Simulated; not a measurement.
# Ba2Mg2F8, a composed functional: a self-consistent calculation at fixed positions

Program: an electronic-structure code (development build), plane waves with its own PAW datasets. The cell is strained, with displaced atoms. It was generated, and needn't be a real material.

## Input

Lengths are in Å, energies in eV and positions fractional. Keys for the starting density, mixing and convergence are left out.

```yaml
crystal:
  lattice:
    - [4.098864, 0.021639, 0.022224]
    - [2.011443, -7.34214, 0.037435]
    - [-0.031356, 0.021155, -5.817886]
  atoms:
    - { symbol: Ba, position: [0.842429, 0.313772, 0.472397] }
    - { symbol: Ba, position: [0.141853, 0.693157, 0.963484] }
    - { symbol: Mg, position: [0.409598, 0.187299, 0.020112] }
    - { symbol: Mg, position: [0.59586, 0.807751, 0.495961] }
    - { symbol: F, position: [0.300615, 0.394071, 0.222651] }
    - { symbol: F, position: [0.693425, 0.60408, 0.684132] }
    - { symbol: F, position: [0.331042, 0.326647, 0.745798] }
    - { symbol: F, position: [0.64186, 0.672868, 0.250667] }
    - { symbol: F, position: [0.46255, 0.048859, 0.281232] }
    - { symbol: F, position: [0.520165, 0.94679, 0.799663] }
    - { symbol: F, position: [0.951443, 0.168253, 0.029429] }
    - { symbol: F, position: [0.05883, 0.85647, 0.508682] }
kpoints:
  mp_grid: { grid: [5, 3, 3], shift: [0.5, 0.0, 0.5] }
magnetization:
  spin_polarized: false
scf:
  occupations: { method: methfessel_paxton, width: 0.0598 }
  lower_state_search: "off"
hamiltonian:
  pseudopotentials: { kind: paw }
  xc: { exchange: r2scan, correlation: pbesol }
basis:
  ecutwfc: 500
```

## Result

- Free energy: -22320.4650 eV per cell, -1860.0387 eV per atom (its zero depends on the PAW datasets)
- Energy extrapolated to zero smearing: -22320.4650 eV per cell
- Valence electrons: 96
- k-points at the start of the run: 23
- Spin: not polarised

Electrons near each atom are the smooth valence density's integral over a sphere (radii in Å: Ba 1.40, Mg 1.40, F 0.96). The spheres may overlap, only waves up to 11 Å⁻¹ are summed, and the values aren't ionic charges.

| Atom | Electrons |
|---|---|
| Ba 1 | 7.37 |
| Ba 2 | 7.32 |
| Mg 3 | 10.20 |
| Mg 4 | 10.35 |
| F 5 | 6.81 |
| F 6 | 6.83 |
| F 7 | 6.80 |
| F 8 | 6.84 |
| F 9 | 6.81 |
| F 10 | 6.77 |
| F 11 | 6.78 |
| F 12 | 6.77 |

Long-wave Fourier components of the smooth valence density, as its integral over the cell times exp(-iG·r), in electrons:

| h k l | d, Å | Re | Im |
|---|---|---|---|
| 0 1 0 | 7.353 | 4.36 | -0.31 |
| 0 0 1 | 5.817 | -1.30 | -2.48 |
| 0 1 -1 | 4.579 | 5.90 | -15.3 |
| 0 1 1 | 4.546 | -2.75 | -16.9 |
| 1 0 0 | 3.959 | -18.6 | -1.19 |
| 1 1 0 | 3.937 | -19.6 | -2.41 |
| 0 2 0 | 3.676 | -16.6 | 0.97 |
| 1 0 -1 | 3.286 | 1.68 | -14.4 |
| 1 1 -1 | 3.280 | -1.17 | 10.5 |
| 1 0 1 | 3.260 | -1.39 | -11.9 |
| 1 1 1 | 3.242 | -1.18 | 10.8 |
| 1 -1 0 | 3.161 | 9.51 | 0.21 |
| 1 2 0 | 3.128 | 6.03 | 0.55 |
| 0 2 -1 | 3.118 | 5.05 | -21.1 |

This state isn't known to be the ground state.
